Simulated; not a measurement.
# FHg, a composed functional: a self-consistent calculation at fixed positions

Program: an electronic-structure code (development build), plane waves with its own PAW datasets. The cell is a crystal's, with a point defect. It was generated, and needn't be a real material.

## Input

Lengths are in Å, energies in eV and positions fractional. Keys for the starting density, mixing and convergence are left out.

```yaml
crystal:
  lattice:
    - [3.14499, -0.011281, 0.021376]
    - [-0.011281, 3.10962, -0.003311]
    - [0.021376, -0.003311, 3.238713]
  atoms:
    - { symbol: F, position: [0.484511, 0.495443, 0.52192] }
    - { symbol: Hg, position: [0.041045, 0.990398, 0.968208] }
kpoints:
  mp_grid: { grid: [6, 6, 6], shift: [0.0, 0.5, 0.5] }
magnetization:
  spin_polarized: false
scf:
  occupations: { method: gaussian, width: 0.0529 }
  lower_state_search: "off"
hamiltonian:
  pseudopotentials: { kind: paw }
  xc: { exchange: { slater: 0.34, pbe: 0.66 }, correlation: pbesol }
basis:
  ecutwfc: 420
```

## Result

- Free energy: -14498.8903 eV per cell, -7249.4452 eV per atom (its zero depends on the PAW datasets)
- Energy extrapolated to zero smearing: -14498.8888 eV per cell
- Valence electrons: 27
- k-points at the start of the run: 108
- Spin: not polarised

Electrons near each atom are the smooth valence density's integral over a sphere (radii in Å: F 0.96, Hg 1.40). The spheres may overlap, only waves up to 11 Å⁻¹ are summed, and the values aren't ionic charges.

| Atom | Electrons |
|---|---|
| F 1 | 6.60 |
| Hg 2 | 18.34 |

Long-wave Fourier components of the smooth valence density, as its integral over the cell times exp(-iG·r), in electrons:

| h k l | d, Å | Re | Im |
|---|---|---|---|
| 0 0 1 | 3.239 | 7.34 | 3.38 |
| 1 0 0 | 3.145 | 6.94 | -3.82 |
| 0 1 0 | 3.110 | 7.23 | 0.61 |
| 1 0 1 | 2.271 | 13.8 | -0.73 |
| 0 1 -1 | 2.245 | 13.5 | -0.55 |
| 1 0 -1 | 2.241 | 12.6 | -3.03 |
| 0 1 1 | 2.241 | 13.3 | 1.88 |
| 1 -1 0 | 2.219 | 13.0 | -2.54 |
| 1 1 0 | 2.203 | 13.2 | -1.22 |
| 1 -1 1 | 1.840 | 3.20 | -0.56 |
| 1 1 1 | 1.828 | 3.19 | 0.06 |
| 1 -1 -1 | 1.821 | 2.36 | -4.03 |
| 1 1 -1 | 1.815 | 2.74 | -3.48 |
| 0 0 2 | 1.619 | 7.68 | 1.22 |

This state isn't known to be the ground state.
